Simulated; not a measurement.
# Cu2Si2Ce2, BLYP: a self-consistent calculation at fixed positions

Program: an electronic-structure code (development build), plane waves with its own PAW datasets. The cell is strained, with displaced atoms. It was generated, and needn't be a real material.

## Input

Lengths are in Å, energies in eV and positions fractional. Keys for the starting density, mixing and convergence are left out.

```yaml
crystal:
  lattice:
    - [4.316388, -0.001399, 0.000513]
    - [-2.159405, 3.742385, -0.002759]
    - [0.000968, -0.005447, 8.145941]
  atoms:
    - { symbol: Cu, position: [0.336344, 0.671458, 0.754941], spin: 1.0 }
    - { symbol: Cu, position: [0.681619, 0.336323, 0.252997], spin: 1.0 }
    - { symbol: Si, position: [0.345042, 0.665809, 0.242676] }
    - { symbol: Si, position: [0.676556, 0.355867, 0.750142] }
    - { symbol: Ce, position: [0.991699, 0.99987, 0.007957], spin: 1.0 }
    - { symbol: Ce, position: [0.005744, 0.007758, 0.499585], spin: 1.0 }
kpoints:
  mp_grid: { grid: [5, 5, 3], shift: [0.0, 0.0, 0.5] }
magnetization:
  spin_polarized: true
scf:
  occupations: { method: gaussian, width: 0.0214 }
  lower_state_search: "off"
hamiltonian:
  pseudopotentials: { kind: paw }
  xc: blyp
basis:
  ecutwfc: 420
```

## Result

- Free energy: -27739.8324 eV per cell, -4623.3054 eV per atom (its zero depends on the PAW datasets)
- Energy extrapolated to zero smearing: -27739.8318 eV per cell
- Valence electrons: 70
- k-points at the start of the run: 38
- Spin: collinear
- Total spin moment of the cell: about 1.9 μB

Electrons near each atom are the smooth valence density's integral over a sphere (radii in Å: Cu 1.40, Si 1.40, Ce 1.40). The spheres may overlap, only waves up to 11 Å⁻¹ are summed, and the values aren't ionic charges. The spin moments are the program's own, from other spheres that don't overlap.

| Atom | Electrons | Spin moment, μB |
|---|---|---|
| Cu 1 | 18.63 | 0.01 |
| Cu 2 | 18.66 | 0.01 |
| Si 3 | 3.41 | -0.01 |
| Si 4 | 3.37 | -0.01 |
| Ce 5 | 9.33 | 0.84 |
| Ce 6 | 9.32 | 0.90 |

Long-wave Fourier components of the smooth valence density, as its integral over the cell times exp(-iG·r), in electrons:

| h k l | d, Å | Re | Im |
|---|---|---|---|
| 0 0 1 | 8.146 | 0.38 | -0.54 |
| 0 0 2 | 4.073 | -23.1 | 0.76 |
| 0 1 0 | 3.742 | -5.37 | 0.24 |
| 1 -1 0 | 3.740 | -6.19 | 0.96 |
| 1 0 0 | 3.738 | -4.25 | 1.08 |
| 0 1 -1 | 3.402 | 24.0 | 0.84 |
| 1 -1 1 | 3.400 | -23.2 | 1.49 |
| 0 1 1 | 3.398 | -24.2 | 1.21 |
| 1 0 -1 | 3.398 | -24.6 | 1.38 |
| 1 -1 -1 | 3.398 | 22.9 | 0.41 |
| 1 0 1 | 3.397 | 24.3 | -1.89 |
| 0 1 -2 | 2.757 | 22.8 | 0.43 |
| 1 -1 2 | 2.756 | 23.3 | -1.30 |
| 1 0 -2 | 2.755 | 21.5 | 0.23 |

This state isn't known to be the ground state. An open f shell has many self-consistent states, and a run often ends in a higher one.
